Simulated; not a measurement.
# IrI2, r2SCAN: a self-consistent calculation at fixed positions

Program: an electronic-structure code (development build), plane waves with its own PAW datasets. The system is an isolated atom, molecule or cluster in a periodic box.

## Input

Lengths are in Å, energies in eV and positions fractional. Keys for the starting density, mixing and convergence are left out.

```yaml
crystal:
  lattice:
    - [12.50538, 0.0, 0.0]
    - [0.0, 12.50538, 0.0]
    - [0.0, 0.0, 12.50538]
  atoms:
    - { symbol: Ir, position: [0.5, 0.5, 0.5], spin: 1 }
    - { symbol: I, position: [0.5, 0.5, 0.715471095] }
    - { symbol: I, position: [0.5, 0.5, 0.284528905] }
kpoints:
  mp_grid: { grid: [1, 1, 1], shift: [0.0, 0.0, 0.0] }
magnetization:
  spin_polarized: true
scf:
  occupations: { method: cold, width: 0.091 }
hamiltonian:
  pseudopotentials: { kind: paw }
  xc: r2scan
basis:
  ecutwfc: 500
```

## Result

- Free energy: -27001.1006 eV per cell, -9000.3669 eV per atom (its zero depends on the PAW datasets)
- Energy extrapolated to zero smearing: -27001.1006 eV per cell
- Valence electrons: 51
- k-points at the start of the run: 1
- Spin: collinear
- Total spin moment of the cell: about 3.0 μB

Electrons near each atom are the smooth valence density's integral over a sphere (radii in Å: Ir 1.40, I 1.40). The spheres may overlap, only waves up to 11 Å⁻¹ are summed, and the values aren't ionic charges. The spin moments are the program's own, from other spheres that don't overlap.

| Atom | Electrons | Spin moment, μB |
|---|---|---|
| Ir 1 | 15.32 | 2.08 |
| I 2 | 15.02 | 0.17 |
| I 3 | 15.02 | 0.17 |

Long-wave Fourier components of the smooth valence density, as its integral over the cell times exp(-iG·r), in electrons:

| h k l | d, Å | Re | Im |
|---|---|---|---|
| 0 0 1 | 12.505 | -23.5 | 0.00 |
| 0 1 0 | 12.505 | -49.2 | 0.00 |
| 1 0 0 | 12.505 | -49.2 | 0.00 |
| 0 1 1 | 8.843 | 22.6 | 0.00 |
| 0 1 -1 | 8.843 | 22.6 | 0.00 |
| 1 0 1 | 8.843 | 22.6 | 0.00 |
| 1 0 -1 | 8.843 | 22.6 | 0.00 |
| 1 1 0 | 8.843 | 47.4 | 0.00 |
| 1 -1 0 | 8.843 | 47.4 | 0.00 |
| 1 1 1 | 7.220 | -21.9 | 0.00 |
| 1 1 -1 | 7.220 | -21.9 | 0.00 |
| 1 -1 1 | 7.220 | -21.9 | 0.00 |
| 1 -1 -1 | 7.220 | -21.9 | 0.00 |
| 0 0 2 | 6.253 | -12.2 | 0.00 |

This state isn't known to be the ground state.
